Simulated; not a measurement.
# Sr2Br8Ho2, a composed functional: a self-consistent calculation at fixed positions

Program: an electronic-structure code (development build), plane waves with its own PAW datasets. The cell is a known structure type with other elements put in, then strained and with its atoms displaced. It was generated, and needn't be a real material.

## Input

Lengths are in Å, energies in eV and positions fractional. Keys for the starting density, mixing and convergence are left out.

```yaml
crystal:
  lattice:
    - [-1.56972, 0.002806, 7.889843]
    - [6.875317, 0.002048, -0.001455]
    - [2.654856, 6.906366, 3.947062]
  atoms:
    - { symbol: Sr, position: [0.87437, 0.633903, 0.29155] }
    - { symbol: Sr, position: [0.135827, 0.396386, 0.720082] }
    - { symbol: Br, position: [0.84398, 0.622631, 0.864587] }
    - { symbol: Br, position: [0.25899, 0.991492, 0.884492] }
    - { symbol: Br, position: [0.102172, 0.388381, 0.130537] }
    - { symbol: Br, position: [0.760061, 0.033436, 0.134945] }
    - { symbol: Ho, position: [0.510351, 0.805305, 0.977825] }
    - { symbol: Ho, position: [0.484063, 0.24109, 0.984574] }
    - { symbol: Br, position: [0.48162, 0.353697, 0.318736] }
    - { symbol: Br, position: [0.188379, 0.716332, 0.364262] }
    - { symbol: Br, position: [0.565139, 0.673382, 0.637841] }
    - { symbol: Br, position: [0.778707, 0.229016, 0.646614] }
kpoints:
  mp_grid: { grid: [3, 3, 3], shift: [0.5, 0.5, 0.0] }
magnetization:
  spin_polarized: false
scf:
  occupations: { method: fermi_dirac }
  lower_state_search: "off"
hamiltonian:
  pseudopotentials: { kind: paw }
  xc:
    exchange: { pbe: { weight: 1.0, kappa: 0.513, mu: 0.2044 } }
    correlation: lyp
basis:
  ecutwfc: 420
```

## Result

- Free energy: -51789.9760 eV per cell, -4315.8313 eV per atom (its zero depends on the PAW datasets)
- Energy extrapolated to zero smearing: -51789.2761 eV per cell
- Valence electrons: 118
- k-points at the start of the run: 14
- Spin: not polarised

Electrons near each atom are the smooth valence density's integral over a sphere (radii in Å: Sr 1.40, Br 1.40, Ho 1.40). The spheres may overlap, only waves up to 11 Å⁻¹ are summed, and the values aren't ionic charges.

| Atom | Electrons |
|---|---|
| Sr 1 | 8.03 |
| Sr 2 | 7.96 |
| Br 3 | 6.12 |
| Br 4 | 6.17 |
| Br 5 | 6.11 |
| Br 6 | 6.09 |
| Ho 7 | 18.95 |
| Ho 8 | 18.96 |
| Br 9 | 6.07 |
| Br 10 | 6.18 |
| Br 11 | 6.10 |
| Br 12 | 6.15 |

Long-wave Fourier components of the smooth valence density, as its integral over the cell times exp(-iG·r), in electrons:

| h k l | d, Å | Re | Im |
|---|---|---|---|
| 0 0 1 | 6.904 | 36.2 | 3.47 |
| 1 0 1 | 6.853 | -27.9 | -7.62 |
| 1 0 0 | 6.848 | -26.3 | 2.48 |
| 0 1 1 | 6.061 | 18.9 | -1.58 |
| 0 1 0 | 6.057 | -7.78 | -0.13 |
| 1 -1 0 | 5.706 | -8.58 | -0.59 |
| 1 1 1 | 4.693 | -2.21 | -4.13 |
| 1 -1 -1 | 4.398 | 3.85 | -1.32 |
| 1 -1 1 | 4.398 | -9.76 | -1.44 |
| 1 0 2 | 3.977 | -27.0 | -8.86 |
| 1 0 -1 | 3.974 | -28.4 | 3.42 |
| 2 0 1 | 3.945 | 31.2 | 2.66 |
| 1 1 2 | 3.883 | 0.28 | -6.20 |
| 1 1 0 | 3.879 | -17.6 | 3.02 |

This state isn't known to be the ground state.
